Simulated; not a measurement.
# La2S2Ni3, a composed functional: a self-consistent calculation at fixed positions

Program: an electronic-structure code (development build), plane waves with its own PAW datasets. The cell is a known structure type with other elements put in, at an estimated volume. It was generated, and needn't be a real material.

## Input

Lengths are in Å, energies in eV and positions fractional. Keys for the starting density, mixing and convergence are left out.

```yaml
crystal:
  lattice:
    - [5.65825619, 0.0, 0.0]
    - [2.77077579, 4.93342539, 0.0]
    - [2.77077579, 1.62170129, 4.65926537]
  atoms:
    - { symbol: La, position: [0.5, 0.5, 0.5] }
    - { symbol: S, position: [0.215, 0.215, 0.215] }
    - { symbol: S, position: [0.785, 0.785, 0.785] }
    - { symbol: La, position: [0.0, 0.0, 0.0] }
    - { symbol: Ni, position: [0.0, 0.5, 0.5] }
    - { symbol: Ni, position: [0.5, 0.0, 0.5] }
    - { symbol: Ni, position: [0.5, 0.5, 0.0] }
kpoints:
  mp_grid: { grid: [4, 4, 4], shift: [0.0, 0.0, 0.0] }
magnetization:
  spin_polarized: false
scf:
  occupations: { method: fermi_dirac, width: 0.0462 }
  lower_state_search: "off"
hamiltonian:
  pseudopotentials: { kind: paw }
  xc:
    exchange: { pbe: { weight: 1.0, kappa: 0.948, mu: 0.2739 } }
    correlation: pbe
basis:
  ecutwfc: 420
```

## Result

- Free energy: -32037.6065 eV per cell, -4576.8009 eV per atom (its zero depends on the PAW datasets)
- Energy extrapolated to zero smearing: -32037.5883 eV per cell
- Valence electrons: 88
- k-points at the start of the run: 13
- Spin: not polarised

Electrons near each atom are the smooth valence density's integral over a sphere (radii in Å: La 1.40, S 1.32, Ni 1.38). The spheres may overlap, only waves up to 11 Å⁻¹ are summed, and the values aren't ionic charges.

| Atom | Electrons |
|---|---|
| La 1 | 8.31 |
| S 2 | 5.43 |
| S 3 | 5.43 |
| La 4 | 8.32 |
| Ni 5 | 17.78 |
| Ni 6 | 17.78 |
| Ni 7 | 17.78 |

Long-wave Fourier components of the smooth valence density, as its integral over the cell times exp(-iG·r), in electrons:

| h k l | d, Å | Re | Im |
|---|---|---|---|
| 1 0 0 | 4.659 | -14.1 | 0.00 |
| 0 0 1 | 4.659 | -14.1 | 0.00 |
| 0 1 0 | 4.659 | -14.1 | 0.00 |
| 1 1 1 | 4.596 | 42.4 | 0.00 |
| 1 0 1 | 4.021 | -10.1 | 0.00 |
| 1 1 0 | 4.021 | -10.1 | 0.00 |
| 0 1 1 | 4.021 | -10.1 | 0.00 |
| 1 0 -1 | 2.858 | -1.21 | 0.00 |
| 0 1 -1 | 2.858 | -1.21 | 0.00 |
| 1 -1 0 | 2.858 | -1.21 | 0.00 |
| 1 1 2 | 2.829 | -3.18 | 0.00 |
| 1 2 1 | 2.829 | -3.18 | 0.00 |
| 2 1 1 | 2.829 | -3.18 | 0.00 |
| 1 1 -1 | 2.436 | 37.1 | 0.00 |

This state isn't known to be the ground state.
